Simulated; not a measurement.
# H4, B3LYP: a self-consistent calculation at fixed positions

Program: an electronic-structure code (development build), plane waves with its own PAW datasets. The cell is a known structure type with other elements put in, then strained and with its atoms displaced. It was generated, and needn't be a real material.

## Input

Lengths are in Å, energies in eV and positions fractional. Keys for the starting density, mixing and convergence are left out.

```yaml
crystal:
  lattice:
    - [1.055017, 1.824676, -0.006126]
    - [-1.050123, 1.821851, -0.006237]
    - [0.000357, -0.023115, 6.747694]
  atoms:
    - { symbol: H, position: [0.029856, 0.016654, 0.003026] }
    - { symbol: H, position: [0.023358, 0.947973, 0.494313] }
    - { symbol: H, position: [0.336309, 0.33854, 0.753038] }
    - { symbol: H, position: [0.702201, 0.655253, 0.248103] }
kpoints:
  mp_grid: { grid: [6, 6, 2], shift: [0, 0, 0] }
magnetization:
  spin_polarized: false
scf:
  occupations: { method: fermi_dirac }
hamiltonian:
  pseudopotentials: { kind: paw }
  xc: b3lyp
basis:
  ecutwfc: 420
```

## Result

The hybrid ran on the mesh above. Its free energy and density were then corrected to a 10×10×3 mesh, by adding the change that a BLYP run showed between the two meshes.

- Free energy: -56.2464 eV per cell, -14.0616 eV per atom (its zero depends on the PAW datasets)
- Valence electrons: 4
- k-points at the start of the run: 40
- Spin: not polarised

Electrons near each atom are the smooth valence density's integral over a sphere (radii in Å: H 0.66). The spheres may overlap, only waves up to 11 Å⁻¹ are summed, and the values aren't ionic charges.

| Atom | Electrons |
|---|---|
| H 1 | 0.42 |
| H 2 | 0.42 |
| H 3 | 0.42 |
| H 4 | 0.42 |

Long-wave Fourier components of the smooth valence density, as its integral over the cell times exp(-iG·r), in electrons:

| h k l | d, Å | Re | Im |
|---|---|---|---|
| 0 0 1 | 6.748 | 0.03 | -0.05 |
| 0 0 2 | 3.374 | 0.00 | 0.03 |
| 0 0 3 | 2.249 | -0.04 | -0.07 |
| 1 0 0 | 1.825 | 0.29 | -0.06 |
| 1 1 0 | 1.823 | 0.22 | 0.00 |
| 0 1 0 | 1.821 | 0.21 | 0.05 |
| 1 0 -1 | 1.763 | -0.42 | 0.05 |
| 1 1 -1 | 1.763 | 0.38 | -0.14 |
| 1 0 1 | 1.760 | 0.41 | -0.08 |
| 0 1 -1 | 1.760 | -0.38 | -0.10 |
| 1 1 1 | 1.757 | -0.39 | -0.08 |
| 0 1 1 | 1.757 | 0.40 | -0.11 |
| 0 0 4 | 1.687 | 0.82 | 0.01 |
| 1 1 -2 | 1.609 | 0.57 | -0.04 |

This state isn't known to be the ground state.
